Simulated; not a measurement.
# K2ZrF6, PBEsol: a self-consistent calculation at fixed positions

Program: an electronic-structure code (development build), plane waves with its own PAW datasets. The cell is a known structure type with other elements put in, at an estimated volume. It was generated, and needn't be a real material.

## Input

Lengths are in Å, energies in eV and positions fractional. Keys for the starting density, mixing and convergence are left out.

```yaml
crystal:
  lattice:
    - [3.202838, 5.547476, 0.0]
    - [-3.202838, 5.547476, 0.0]
    - [0.0, 0.0, 3.664827]
  atoms:
    - { symbol: K, position: [0.3333, 0.3334, 0.5] }
    - { symbol: K, position: [0.6667, 0.6666, 0.5] }
    - { symbol: Zr, position: [0.0, 0.0, 0.0] }
    - { symbol: F, position: [0.233, 0.767, 0.5] }
    - { symbol: F, position: [0.767, 0.0, 0.5] }
    - { symbol: F, position: [0.0, 0.233, 0.5] }
    - { symbol: F, position: [0.662, 0.338, 0.0] }
    - { symbol: F, position: [0.338, 0.0, 0.0] }
    - { symbol: F, position: [0.0, 0.662, 0.0] }
kpoints:
  mp_grid: { grid: [3, 3, 5], shift: [0.0, 0.0, 0.5] }
magnetization:
  spin_polarized: false
scf:
  occupations: { method: fermi_dirac }
  lower_state_search: "off"
hamiltonian:
  pseudopotentials: { kind: paw }
  xc: pbesol
basis:
  ecutwfc: 420
```

## Result

- Free energy: -11976.3573 eV per cell, -1330.7064 eV per atom (its zero depends on the PAW datasets)
- Energy extrapolated to zero smearing: -11976.3573 eV per cell
- Valence electrons: 72
- k-points at the start of the run: 12
- Spin: not polarised

Electrons near each atom are the smooth valence density's integral over a sphere (radii in Å: K 1.40, Zr 1.40, F 0.96). The spheres may overlap, only waves up to 11 Å⁻¹ are summed, and the values aren't ionic charges.

| Atom | Electrons |
|---|---|
| K 1 | 7.88 |
| K 2 | 7.88 |
| Zr 3 | 9.68 |
| F 4 | 6.69 |
| F 5 | 6.69 |
| F 6 | 6.69 |
| F 7 | 6.68 |
| F 8 | 6.68 |
| F 9 | 6.68 |

Long-wave Fourier components of the smooth valence density, as the integral over the cell of the density times exp(-iG·r), in electrons:

| h k l | d, Å | Re | Im |
|---|---|---|---|
| 0 1 0 | 5.548 | 9.43 | 0.00 |
| 1 0 0 | 5.548 | 9.44 | 0.00 |
| 1 1 0 | 5.548 | 9.44 | 0.00 |
| 0 0 1 | 3.665 | -5.03 | 0.00 |
| 1 2 0 | 3.203 | 3.97 | -4.78 |
| 1 -1 0 | 3.203 | 3.97 | -4.78 |
| 2 1 0 | 3.203 | 3.97 | 4.78 |
| 0 1 1 | 3.058 | 4.00 | 0.00 |
| 0 1 -1 | 3.058 | 4.00 | 0.00 |
| 1 0 1 | 3.058 | 3.99 | 0.00 |
| 1 0 -1 | 3.058 | 3.99 | 0.00 |
| 1 1 1 | 3.058 | 3.99 | 0.00 |
| 1 1 -1 | 3.058 | 3.99 | 0.00 |
| 0 2 0 | 2.774 | -3.97 | 0.00 |

This state isn't known to be the ground state.
